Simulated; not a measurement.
# NEu2, a composed functional: a self-consistent calculation at fixed positions

Program: an electronic-structure code (development build), plane waves with its own PAW datasets. The cell is a crystal's, with a point defect. It was generated, and needn't be a real material.

## Input

Lengths are in Å, energies in eV and positions fractional. Keys for the starting density, mixing and convergence are left out.

```yaml
crystal:
  lattice:
    - [2.487674, 4.244289, -0.006624]
    - [-2.486696, 4.243725, -0.037412]
    - [0.032592, -0.026914, 5.243793]
  atoms:
    - { symbol: "N", position: [0.011619, 0.959813, 0.971481] }
    - { symbol: Eu, position: [0.04051, 0.995612, 0.51639] }
    - { symbol: Eu, position: [0.681273, 0.659758, 0.982484] }
kpoints:
  mp_grid: { grid: [4, 4, 4], shift: [0.5, 0.5, 0.0] }
magnetization:
  spin_polarized: false
scf:
  occupations: { method: fermi_dirac }
  lower_state_search: standard
hamiltonian:
  pseudopotentials: { kind: paw }
  xc: { exchange: r2scan, correlation: pbesol }
basis:
  ecutwfc: 500
```

## Result

- Free energy: -17954.7367 eV per cell, -5984.9122 eV per atom (its zero depends on the PAW datasets)
- Energy extrapolated to zero smearing: -17954.6148 eV per cell
- Valence electrons: 39
- k-points at the start of the run: 32
- Spin: not polarised

Electrons near each atom are the smooth valence density's integral over a sphere (radii in Å: N 1.02, Eu 1.40). The spheres may overlap, only waves up to 11 Å⁻¹ are summed, and the values aren't ionic charges.

| Atom | Electrons |
|---|---|
| N 1 | 4.60 |
| Eu 2 | 14.63 |
| Eu 3 | 14.57 |

Long-wave Fourier components of the smooth valence density, as its integral over the cell times exp(-iG·r), in electrons:

| h k l | d, Å | Re | Im |
|---|---|---|---|
| 0 0 1 | 5.243 | 4.51 | 3.74 |
| 1 0 0 | 4.292 | 11.2 | 7.89 |
| 0 1 0 | 4.291 | 9.94 | 12.0 |
| 1 1 0 | 4.244 | 9.63 | -12.3 |
| 0 1 -1 | 3.347 | -11.1 | 8.23 |
| 1 0 1 | 3.330 | -11.3 | 12.9 |
| 1 1 -1 | 3.316 | -13.0 | -6.68 |
| 1 0 -1 | 3.312 | -9.82 | 10.4 |
| 0 1 1 | 3.295 | -13.3 | 10.4 |
| 1 1 1 | 3.282 | -10.7 | -4.44 |
| 0 0 2 | 2.622 | 19.5 | 1.28 |
| 1 -1 0 | 2.487 | 18.5 | -4.26 |
| 2 1 0 | 2.460 | 17.7 | -4.52 |
| 1 2 0 | 2.459 | 18.4 | -0.47 |

This state isn't known to be the ground state.
